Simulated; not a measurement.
# Ce2C4B4, r2SCAN: a self-consistent calculation at fixed positions

Program: an electronic-structure code (development build), plane waves with its own PAW datasets. The cell is strained, with displaced atoms. It was generated, and needn't be a real material.

## Input

Lengths are in Å, energies in eV and positions fractional. Keys for the starting density, mixing and convergence are left out.

```yaml
crystal:
  lattice:
    - [5.442134, -0.028468, -0.019481]
    - [-0.028468, 5.556131, 0.042042]
    - [-0.013879, 0.029953, 3.959451]
  atoms:
    - { symbol: Ce, position: [0.002258, 0.993033, 0.013921], spin: 1.0 }
    - { symbol: Ce, position: [0.51273, 0.497753, 0.026992], spin: -1.0 }
    - { symbol: C, position: [0.177558, 0.672648, 0.518874] }
    - { symbol: C, position: [0.322841, 0.14308, 0.507756] }
    - { symbol: C, position: [0.839096, 0.350738, 0.488961] }
    - { symbol: C, position: [0.636792, 0.848318, 0.48847] }
    - { symbol: B, position: [0.340442, 0.861034, 0.484649] }
    - { symbol: B, position: [0.162361, 0.346214, 0.528324] }
    - { symbol: B, position: [0.619054, 0.134885, 0.47546] }
    - { symbol: B, position: [0.86995, 0.639057, 0.473272] }
kpoints:
  mp_grid: { grid: [4, 3, 5], shift: [0.0, 0.5, 0.5] }
magnetization:
  spin_polarized: true
scf:
  occupations: { method: methfessel_paxton, width: 0.0231 }
hamiltonian:
  pseudopotentials: { kind: paw }
  xc: r2scan
basis:
  ecutwfc: 500
```

## Result

- Free energy: -14815.3523 eV per cell, -1481.5352 eV per atom (its zero depends on the PAW datasets)
- Energy extrapolated to zero smearing: -14815.3524 eV per cell
- Valence electrons: 52
- k-points at the start of the run: 31
- Spin: collinear
- Total spin moment of the cell: about 0.0 μB

Electrons near each atom are the smooth valence density's integral over a sphere (radii in Å: Ce 1.40, C 1.06, B 1.15). The spheres may overlap, only waves up to 11 Å⁻¹ are summed, and the values aren't ionic charges. The spin moments are the program's own, from other spheres that don't overlap.

| Atom | Electrons | Spin moment, μB |
|---|---|---|
| Ce 1 | 9.35 | 0.92 |
| Ce 2 | 9.35 | -0.92 |
| C 3 | 4.27 | 0.00 |
| C 4 | 4.41 | 0.00 |
| C 5 | 4.03 | 0.00 |
| C 6 | 4.11 | 0.00 |
| B 7 | 4.16 | 0.00 |
| B 8 | 3.48 | 0.00 |
| B 9 | 3.51 | 0.00 |
| B 10 | 3.36 | 0.00 |

Long-wave Fourier components of the smooth valence density, as its integral over the cell times exp(-iG·r), in electrons:

| h k l | d, Å | Re | Im |
|---|---|---|---|
| 0 1 0 | 5.555 | 0.71 | 0.57 |
| 1 0 0 | 5.442 | -0.54 | -0.72 |
| 0 0 1 | 3.959 | -6.32 | -2.14 |
| 1 -1 0 | 3.908 | 6.38 | -1.52 |
| 1 1 0 | 3.868 | 6.86 | -1.25 |
| 0 1 1 | 3.247 | -0.34 | 0.03 |
| 1 0 -1 | 3.212 | -0.64 | 0.60 |
| 0 1 -1 | 3.201 | -0.75 | -0.22 |
| 1 0 1 | 3.191 | 1.76 | 2.06 |
| 1 -1 -1 | 2.803 | 13.1 | 0.52 |
| 0 2 0 | 2.778 | 3.57 | 0.60 |
| 1 1 1 | 2.774 | 11.7 | -0.23 |
| 1 -1 1 | 2.760 | 12.1 | -1.00 |
| 1 1 -1 | 2.759 | 12.2 | 1.59 |

This state isn't known to be the ground state. An open f shell has many self-consistent states, and a run often ends in a higher one.
